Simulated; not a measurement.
# LaCo2B2, PBE: a self-consistent calculation at fixed positions

Program: an electronic-structure code (development build), plane waves with its own PAW datasets. The cell is strained, with displaced atoms. It was generated, and needn't be a real material.

## Input

Lengths are in Å, energies in eV and positions fractional. Keys for the starting density, mixing and convergence are left out.

```yaml
crystal:
  lattice:
    - [-0.032258, 3.595006, 0.014106]
    - [3.57132, -0.032258, -0.093059]
    - [1.900983, 1.761448, -5.250902]
  atoms:
    - { symbol: La, position: [0.006646, 0.021785, 0.011231] }
    - { symbol: Co, position: [0.692453, 0.278041, 0.499846] }
    - { symbol: Co, position: [0.279498, 0.744013, 0.491877] }
    - { symbol: B, position: [0.345682, 0.346132, 0.26443] }
    - { symbol: B, position: [0.621365, 0.614819, 0.741292] }
kpoints:
  mp_grid: { grid: [5, 5, 4], shift: [0.5, 0.5, 0.0] }
magnetization:
  spin_polarized: false
scf:
  occupations: { method: fermi_dirac }
  lower_state_search: "off"
hamiltonian:
  pseudopotentials: { kind: paw }
  xc: pbe
basis:
  ecutwfc: 420
```

## Result

- Free energy: -16814.9186 eV per cell, -3362.9837 eV per atom (its zero depends on the PAW datasets)
- Energy extrapolated to zero smearing: -16814.8642 eV per cell
- Valence electrons: 51
- k-points at the start of the run: 51
- Spin: not polarised

Electrons near each atom are the smooth valence density's integral over a sphere (radii in Å: La 1.40, Co 1.39, B 1.15). The spheres may overlap, only waves up to 11 Å⁻¹ are summed, and the values aren't ionic charges.

| Atom | Electrons |
|---|---|
| La 1 | 8.35 |
| Co 2 | 17.08 |
| Co 3 | 17.10 |
| B 4 | 2.76 |
| B 5 | 2.69 |

Long-wave Fourier components of the smooth valence density, as its integral over the cell times exp(-iG·r), in electrons:

| h k l | d, Å | Re | Im |
|---|---|---|---|
| 0 0 1 | 5.206 | -23.3 | -1.33 |
| 0 1 1 | 3.429 | 6.09 | -1.44 |
| 1 0 0 | 3.405 | -4.43 | -1.08 |
| 1 0 1 | 3.390 | 9.07 | -0.01 |
| 0 1 0 | 3.323 | -0.21 | -0.75 |
| 0 0 2 | 2.603 | 23.9 | 0.87 |
| 1 -1 0 | 2.555 | -16.1 | -3.13 |
| 0 1 2 | 2.554 | 0.72 | -0.58 |
| 1 1 1 | 2.510 | -17.8 | -1.25 |
| 1 0 -1 | 2.506 | 11.0 | 0.68 |
| 1 0 2 | 2.488 | -0.90 | -1.10 |
| 0 1 -1 | 2.426 | 5.72 | -0.15 |
| 1 -1 -1 | 2.332 | 21.8 | 3.00 |
| 1 1 2 | 2.289 | 23.1 | 0.80 |

This state isn't known to be the ground state.
